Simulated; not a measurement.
# DyBi2Cu4Br, r2SCAN: a self-consistent calculation at fixed positions

Program: an electronic-structure code (development build), plane waves with its own PAW datasets. The cell is a known structure type with other elements put in, at an estimated volume. It was generated, and needn't be a real material.

## Input

Lengths are in Å, energies in eV and positions fractional. Keys for the starting density, mixing and convergence are left out.

```yaml
crystal:
  lattice:
    - [4.091386, 0.0, 0.0]
    - [0.0, 4.091386, 0.0]
    - [0.0, 0.0, 9.715018]
  atoms:
    - { symbol: Dy, position: [0.0, 0.0, 0.0] }
    - { symbol: Bi, position: [0.5, 0.5, 0.7293] }
    - { symbol: Bi, position: [0.5, 0.5, 0.2707] }
    - { symbol: Cu, position: [0.5, 0.0, 0.854] }
    - { symbol: Cu, position: [0.0, 0.5, 0.854] }
    - { symbol: Cu, position: [0.5, 0.0, 0.146] }
    - { symbol: Cu, position: [0.0, 0.5, 0.146] }
    - { symbol: Br, position: [0.0, 0.0, 0.5] }
kpoints:
  mp_grid: { grid: [5, 5, 2], shift: [0.0, 0.0, 0.5] }
magnetization:
  spin_polarized: false
scf:
  occupations: { method: cold, width: 0.0349 }
hamiltonian:
  pseudopotentials: { kind: paw }
  xc: r2scan
basis:
  ecutwfc: 500
```

## Result

- Free energy: -64747.8573 eV per cell, -8093.4822 eV per atom (its zero depends on the PAW datasets)
- Energy extrapolated to zero smearing: -64747.8559 eV per cell
- Valence electrons: 133
- k-points at the start of the run: 25 (the crystal's symmetry wasn't imposed)
- Spin: not polarised

Electrons near each atom are the smooth valence density's integral over a sphere (radii in Å: Dy 1.40, Bi 1.40, Cu 1.40, Br 1.40). The spheres may overlap, only waves up to 11 Å⁻¹ are summed, and the values aren't ionic charges.

| Atom | Electrons |
|---|---|
| Dy 1 | 18.44 |
| Bi 2 | 13.11 |
| Bi 3 | 13.11 |
| Cu 4 | 19.02 |
| Cu 5 | 19.02 |
| Cu 6 | 19.02 |
| Cu 7 | 19.02 |
| Br 8 | 6.00 |

Long-wave Fourier components of the smooth valence density, as its integral over the cell times exp(-iG·r), in electrons:

| h k l | d, Å | Re | Im |
|---|---|---|---|
| 0 0 1 | 9.715 | 53.6 | 0.00 |
| 0 0 2 | 4.857 | -18.2 | 0.00 |
| 0 1 0 | 4.091 | -1.02 | 0.00 |
| 1 0 0 | 4.091 | -1.02 | 0.00 |
| 0 1 1 | 3.771 | 12.9 | 0.00 |
| 0 1 -1 | 3.771 | 12.9 | 0.00 |
| 1 0 1 | 3.771 | 12.9 | 0.00 |
| 1 0 -1 | 3.771 | 12.9 | 0.00 |
| 0 0 3 | 3.238 | -39.2 | 0.00 |
| 0 1 2 | 3.129 | 32.0 | 0.00 |
| 0 1 -2 | 3.129 | 32.0 | 0.00 |
| 1 0 2 | 3.129 | 32.0 | 0.00 |
| 1 0 -2 | 3.129 | 32.0 | 0.00 |
| 1 1 0 | 2.893 | -27.2 | 0.00 |

This state isn't known to be the ground state.
